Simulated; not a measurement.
# F6SiBaLi, r2SCAN: a self-consistent calculation at fixed positions

Program: an electronic-structure code (development build), plane waves with its own PAW datasets. The cell is a crystal's, with a point defect. It was generated, and needn't be a real material.

## Input

Lengths are in Å, energies in eV and positions fractional. Keys for the starting density, mixing and convergence are left out.

```yaml
crystal:
  lattice:
    - [3.759468, 2.149454, 2.424483]
    - [-3.750122, 2.1337, 2.424098]
    - [-0.00897, -4.2727, 2.415021]
  atoms:
    - { symbol: F, position: [0.253979, 0.925052, 0.250083] }
    - { symbol: F, position: [0.248413, 0.245569, 0.92958] }
    - { symbol: F, position: [0.927312, 0.237266, 0.251158] }
    - { symbol: F, position: [0.756182, 0.086908, 0.754742] }
    - { symbol: F, position: [0.064274, 0.754021, 0.744336] }
    - { symbol: F, position: [0.750575, 0.747322, 0.078824] }
    - { symbol: Si, position: [0.991771, 0.993849, 0.995998] }
    - { symbol: Ba, position: [0.492392, 0.508497, 0.495225] }
    - { symbol: Li, position: [0.465273, 0.966924, 0.958988] }
kpoints:
  mp_grid: { grid: [4, 4, 4], shift: [0.0, 0.0, 0.0] }
magnetization:
  spin_polarized: false
scf:
  occupations: { method: tetrahedron }
  lower_state_search: "off"
hamiltonian:
  pseudopotentials: { kind: paw }
  xc: r2scan
basis:
  ecutwfc: 500
```

## Result

- Free energy: -11677.3919 eV per cell, -1297.4880 eV per atom (its zero depends on the PAW datasets)
- Valence electrons: 59
- k-points at the start of the run: 36
- Spin: not polarised

Electrons near each atom are the smooth valence density's integral over a sphere (radii in Å: F 0.96, Si 1.40, Ba 1.40, Li 1.40). The spheres may overlap, only waves up to 11 Å⁻¹ are summed, and the values aren't ionic charges.

| Atom | Electrons |
|---|---|
| F 1 | 6.81 |
| F 2 | 6.83 |
| F 3 | 6.81 |
| F 4 | 6.83 |
| F 5 | 6.82 |
| F 6 | 6.83 |
| Si 7 | 7.24 |
| Ba 8 | 7.36 |
| Li 9 | 3.95 |

Long-wave Fourier components of the smooth valence density, as its integral over the cell times exp(-iG·r), in electrons:

| h k l | d, Å | Re | Im |
|---|---|---|---|
| 1 0 0 | 4.844 | 5.46 | -0.40 |
| 0 1 0 | 4.834 | 10.1 | 0.47 |
| 0 0 1 | 4.801 | 9.48 | 0.13 |
| 1 -1 0 | 3.755 | 5.90 | 0.24 |
| 1 0 -1 | 3.723 | 5.47 | -0.20 |
| 0 1 -1 | 3.709 | 9.12 | -0.46 |
| 0 1 1 | 3.167 | 5.77 | 0.04 |
| 1 0 1 | 3.165 | 1.45 | 0.05 |
| 1 1 0 | 3.164 | 2.56 | -1.16 |
| 1 -1 -1 | 2.962 | 4.87 | 0.60 |
| 1 -1 1 | 2.953 | 5.89 | -1.11 |
| 1 1 -1 | 2.937 | 4.86 | -0.78 |
| 2 0 0 | 2.422 | -8.92 | 1.85 |
| 1 1 1 | 2.421 | -28.2 | -0.95 |

This state isn't known to be the ground state.
